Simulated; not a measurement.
# LaCuGa3, r2SCAN: a self-consistent calculation at fixed positions

Program: an electronic-structure code (development build), plane waves with its own PAW datasets. The cell is strained, with displaced atoms. It was generated, and needn't be a real material.

## Input

Lengths are in Å, energies in eV and positions fractional. Keys for the starting density, mixing and convergence are left out.

```yaml
crystal:
  lattice:
    - [0.00788, 4.275275, -0.013416]
    - [4.377929, 0.00788, -0.022038]
    - [2.21978, 2.157939, -5.260733]
  atoms:
    - { symbol: La, position: [0.128975, 0.146722, 0.748282] }
    - { symbol: Cu, position: [0.52228, 0.544219, 0.950709] }
    - { symbol: Ga, position: [0.884313, 0.372339, 0.235352] }
    - { symbol: Ga, position: [0.375466, 0.865361, 0.256952] }
    - { symbol: Ga, position: [0.758483, 0.780089, 0.49539] }
kpoints:
  mp_grid: { grid: [5, 5, 4], shift: [0.5, 0.0, 0.5] }
magnetization:
  spin_polarized: false
scf:
  occupations: { method: fermi_dirac, width: 0.0279 }
  lower_state_search: "off"
hamiltonian:
  pseudopotentials: { kind: paw }
  xc: r2scan
basis:
  ecutwfc: 500
```

## Result

- Free energy: -24269.2711 eV per cell, -4853.8542 eV per atom (its zero depends on the PAW datasets)
- Energy extrapolated to zero smearing: -24269.2686 eV per cell
- Valence electrons: 69
- k-points at the start of the run: 50
- Spin: not polarised

Electrons near each atom are the smooth valence density's integral over a sphere (radii in Å: La 1.40, Cu 1.40, Ga 1.40). The spheres may overlap, only waves up to 11 Å⁻¹ are summed, and the values aren't ionic charges.

| Atom | Electrons |
|---|---|
| La 1 | 8.16 |
| Cu 2 | 18.63 |
| Ga 3 | 12.11 |
| Ga 4 | 12.11 |
| Ga 5 | 12.34 |

Long-wave Fourier components of the smooth valence density, as its integral over the cell times exp(-iG·r), in electrons:

| h k l | d, Å | Re | Im |
|---|---|---|---|
| 0 0 1 | 5.243 | 5.63 | -10.1 |
| 0 1 1 | 4.054 | -13.9 | -7.93 |
| 0 1 0 | 4.025 | -10.4 | 10.3 |
| 1 0 1 | 3.967 | -11.5 | -8.49 |
| 1 0 0 | 3.950 | -11.1 | 8.01 |
| 1 1 1 | 3.064 | 9.19 | -4.76 |
| 1 -1 0 | 3.053 | 9.28 | 5.01 |
| 0 1 2 | 2.745 | -15.6 | 7.78 |
| 0 1 -1 | 2.718 | -17.1 | -3.74 |
| 1 0 2 | 2.714 | -13.3 | 3.22 |
| 1 0 -1 | 2.698 | -14.3 | -3.62 |
| 1 1 2 | 2.659 | 4.56 | 24.3 |
| 1 -1 -1 | 2.641 | 3.78 | -23.1 |
| 1 -1 1 | 2.635 | 4.36 | 24.4 |

This state isn't known to be the ground state.
